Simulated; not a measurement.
# Au2, PBE: a self-consistent calculation at fixed positions

Program: an electronic-structure code (development build), plane waves with its own PAW datasets. The system is an isolated atom, molecule or cluster in a periodic box.

## Input

Lengths are in Å, energies in eV and positions fractional. Keys for the starting density, mixing and convergence are left out.

```yaml
crystal:
  lattice:
    - [9.374119, 0.0, 0.0]
    - [0.0, 10.707732, 0.0]
    - [0.0, 0.0, 9.116426]
  atoms:
    - { symbol: Au, position: [0.590791, 0.115023, 0.59196] }
    - { symbol: Au, position: [0.659804, 0.875995, 0.378663] }
kpoints:
  mp_grid: { grid: [1, 1, 1], shift: [0.0, 0.0, 0.0] }
magnetization:
  spin_polarized: false
scf:
  occupations: { method: fermi_dirac }
  lower_state_search: "off"
hamiltonian:
  pseudopotentials: { kind: paw }
  xc: pbe
basis:
  ecutwfc: 420
```

## Result

- Free energy: -26293.7902 eV per cell, -13146.8951 eV per atom (its zero depends on the PAW datasets)
- Energy extrapolated to zero smearing: -26293.7869 eV per cell
- Valence electrons: 38
- k-points at the start of the run: 1
- Spin: not polarised

Electrons near each atom are the smooth valence density's integral over a sphere (radii in Å: Au 1.40). The spheres may overlap, only waves up to 11 Å⁻¹ are summed, and the values aren't ionic charges.

| Atom | Electrons |
|---|---|
| Au 1 | 17.53 |
| Au 2 | 17.53 |

Long-wave Fourier components of the smooth valence density, as its integral over the cell times exp(-iG·r), in electrons:

| h k l | d, Å | Re | Im |
|---|---|---|---|
| 0 1 0 | 10.708 | 26.7 | 0.75 |
| 1 0 0 | 9.374 | -24.8 | 24.9 |
| 0 0 1 | 9.116 | -28.0 | -2.60 |
| 1 1 0 | 7.053 | -21.6 | 20.5 |
| 1 -1 0 | 7.053 | -13.5 | 14.3 |
| 0 1 1 | 6.941 | -5.31 | -0.64 |
| 0 1 -1 | 6.941 | -34.2 | 2.19 |
| 1 0 1 | 6.535 | 23.5 | -19.6 |
| 1 0 -1 | 6.535 | 13.8 | -16.6 |
| 1 1 1 | 5.579 | 9.31 | -7.33 |
| 1 1 -1 | 5.579 | 21.3 | -24.3 |
| 1 -1 1 | 5.579 | 23.4 | -20.6 |
| 1 -1 -1 | 5.579 | -1.22 | 1.56 |
| 0 2 0 | 5.354 | 2.40 | 0.14 |

This state isn't known to be the ground state.
